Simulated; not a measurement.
# Mo2TeBr6, PBE: a self-consistent calculation at fixed positions

Program: an electronic-structure code (development build), plane waves with its own PAW datasets. The cell is a known structure type with other elements put in, at an estimated volume. It was generated, and needn't be a real material.

## Input

Lengths are in Å, energies in eV and positions fractional. Keys for the starting density, mixing and convergence are left out.

```yaml
crystal:
  lattice:
    - [0.0, 5.033862, 5.033862]
    - [5.033862, 0.0, 5.033862]
    - [5.033862, 5.033862, 0.0]
  atoms:
    - { symbol: Mo, position: [0.25, 0.25, 0.25] }
    - { symbol: Mo, position: [0.75, 0.75, 0.75] }
    - { symbol: Te, position: [0.0, 0.0, 0.0] }
    - { symbol: Br, position: [0.7532, 0.2468, 0.2468] }
    - { symbol: Br, position: [0.2468, 0.7532, 0.2468] }
    - { symbol: Br, position: [0.2468, 0.7532, 0.7532] }
    - { symbol: Br, position: [0.7532, 0.2468, 0.7532] }
    - { symbol: Br, position: [0.2468, 0.2468, 0.7532] }
    - { symbol: Br, position: [0.7532, 0.7532, 0.2468] }
kpoints:
  mp_grid: { grid: [3, 3, 3], shift: [0.0, 0.0, 0.0] }
magnetization:
  spin_polarized: false
scf:
  occupations: { method: fermi_dirac }
  lower_state_search: "off"
hamiltonian:
  pseudopotentials: { kind: paw }
  xc: pbe
basis:
  ecutwfc: 420
```

## Result

- Free energy: -33578.4024 eV per cell, -3730.9336 eV per atom (its zero depends on the PAW datasets)
- Energy extrapolated to zero smearing: -33577.9617 eV per cell
- Valence electrons: 86
- k-points at the start of the run: 4
- Spin: not polarised

Electrons near each atom are the smooth valence density's integral over a sphere (radii in Å: Mo 1.40, Te 1.40, Br 1.40). The spheres may overlap, only waves up to 11 Å⁻¹ are summed, and the values aren't ionic charges.

| Atom | Electrons |
|---|---|
| Mo 1 | 12.07 |
| Mo 2 | 12.07 |
| Te 3 | 14.35 |
| Br 4 | 6.12 |
| Br 5 | 6.12 |
| Br 6 | 6.12 |
| Br 7 | 6.12 |
| Br 8 | 6.12 |
| Br 9 | 6.12 |

Long-wave Fourier components of the smooth valence density, as its integral over the cell times exp(-iG·r), in electrons:

| h k l | d, Å | Re | Im |
|---|---|---|---|
| 0 0 1 | 5.813 | 14.0 | 0.00 |
| 0 1 0 | 5.813 | 14.0 | 0.00 |
| 1 0 0 | 5.813 | 14.0 | 0.00 |
| 1 1 1 | 5.813 | 14.0 | 0.00 |
| 0 1 1 | 5.034 | 0.84 | 0.00 |
| 1 0 1 | 5.034 | 0.84 | 0.00 |
| 1 1 0 | 5.034 | 0.84 | 0.00 |
| 0 1 -1 | 3.559 | 20.9 | 0.00 |
| 1 0 -1 | 3.559 | 20.9 | 0.00 |
| 1 1 2 | 3.559 | 20.9 | 0.00 |
| 1 2 1 | 3.559 | 20.9 | 0.00 |
| 1 -1 0 | 3.559 | 20.9 | 0.00 |
| 2 1 1 | 3.559 | 20.9 | 0.00 |
| 0 1 2 | 3.035 | 9.22 | 0.00 |

This state isn't known to be the ground state.
